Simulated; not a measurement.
# CuBaTb2O5, PBE +U: a self-consistent calculation at fixed positions

Program: an electronic-structure code (development build), plane waves with its own PAW datasets. The cell is a known structure type with other elements put in, at an estimated volume. It was generated, and needn't be a real material.

## Input

Lengths are in Å, energies in eV and positions fractional. Keys for the starting density, mixing and convergence are left out.

```yaml
crystal:
  lattice:
    - [0.0, 5.870276, 0.0]
    - [3.828837, 0.0, 0.0]
    - [1.914418, 2.935138, -5.772607]
  atoms:
    - { symbol: Cu, position: [0.5, 0.5, 0.0], spin: 1.0 }
    - { symbol: Ba, position: [0.0, 0.0, 0.0] }
    - { symbol: Tb, position: [0.7028, 0.2028, 0.5944], spin: 6.0 }
    - { symbol: Tb, position: [0.2972, 0.7972, 0.4056], spin: 6.0 }
    - { symbol: O, position: [0.086, 0.325, 0.35] }
    - { symbol: O, position: [0.564, 0.325, 0.35] }
    - { symbol: O, position: [0.914, 0.675, 0.65] }
    - { symbol: O, position: [0.436, 0.675, 0.65] }
    - { symbol: O, position: [0.5, 0.0, 0.0] }
kpoints:
  mp_grid: { grid: [4, 5, 3], shift: [0.0, 0.5, 0.0] }
magnetization:
  spin_polarized: true
scf:
  occupations: { method: methfessel_paxton, width: 0.0244 }
hamiltonian:
  pseudopotentials: { kind: paw }
  xc: pbe
  hubbard:
    projectors: all-electron-ortho-atomic
    sites:
      - { species: Cu, l: d, u: 4.38, j: 0.63 }
      - { species: Tb, l: f, u: 3.6, j: 0.59 }
    double_counting: amf
basis:
  ecutwfc: 420
```

## Result

- Free energy: -35314.6037 eV per cell, -3923.8449 eV per atom (its zero depends on the PAW datasets)
- Energy extrapolated to zero smearing: -35314.6037 eV per cell
- Valence electrons: 97
- k-points at the start of the run: 31 (the crystal's symmetry wasn't imposed)
- Spin: collinear
- Total spin moment of the cell: about 1.0 μB

Electrons near each atom are the smooth valence density's integral over a sphere (radii in Å: Cu 1.40, Ba 1.40, Tb 1.40, O 0.95). The spheres may overlap, only waves up to 11 Å⁻¹ are summed, and the values aren't ionic charges. The spin moments are the program's own, from other spheres that don't overlap.

| Atom | Electrons | Spin moment, μB |
|---|---|---|
| Cu 1 | 18.64 | 0.66 |
| Ba 2 | 7.32 | 0.00 |
| Tb 3 | 17.14 | 0.01 |
| Tb 4 | 17.14 | 0.01 |
| O 5 | 5.68 | 0.05 |
| O 6 | 5.68 | 0.06 |
| O 7 | 5.68 | 0.06 |
| O 8 | 5.68 | 0.05 |
| O 9 | 5.75 | 0.07 |

Long-wave Fourier components of the smooth valence density, as the integral over the cell of the density times exp(-iG·r), in electrons:

| h k l | d, Å | Re | Im |
|---|---|---|---|
| 0 0 1 | 5.773 | -10.0 | 0.00 |
| 1 0 0 | 5.233 | -25.8 | 0.00 |
| 1 0 1 | 5.233 | -25.8 | 0.00 |
| 0 1 0 | 3.634 | -7.43 | 0.00 |
| 0 1 1 | 3.634 | -7.43 | 0.00 |
| 1 0 2 | 3.218 | 4.55 | 0.00 |
| 1 0 -1 | 3.218 | 4.55 | 0.00 |
| 1 1 1 | 3.207 | -9.14 | 0.00 |
| 1 -1 0 | 3.207 | -9.14 | 0.00 |
| 2 0 1 | 2.935 | 26.8 | 0.01 |
| 0 0 2 | 2.886 | 24.5 | 0.00 |
| 1 1 0 | 2.803 | 30.2 | 0.00 |
| 1 -1 1 | 2.803 | 30.2 | 0.00 |
| 1 1 2 | 2.803 | 30.2 | 0.00 |

This state isn't known to be the ground state. An open f shell has many self-consistent states, and a run often ends in a higher one.
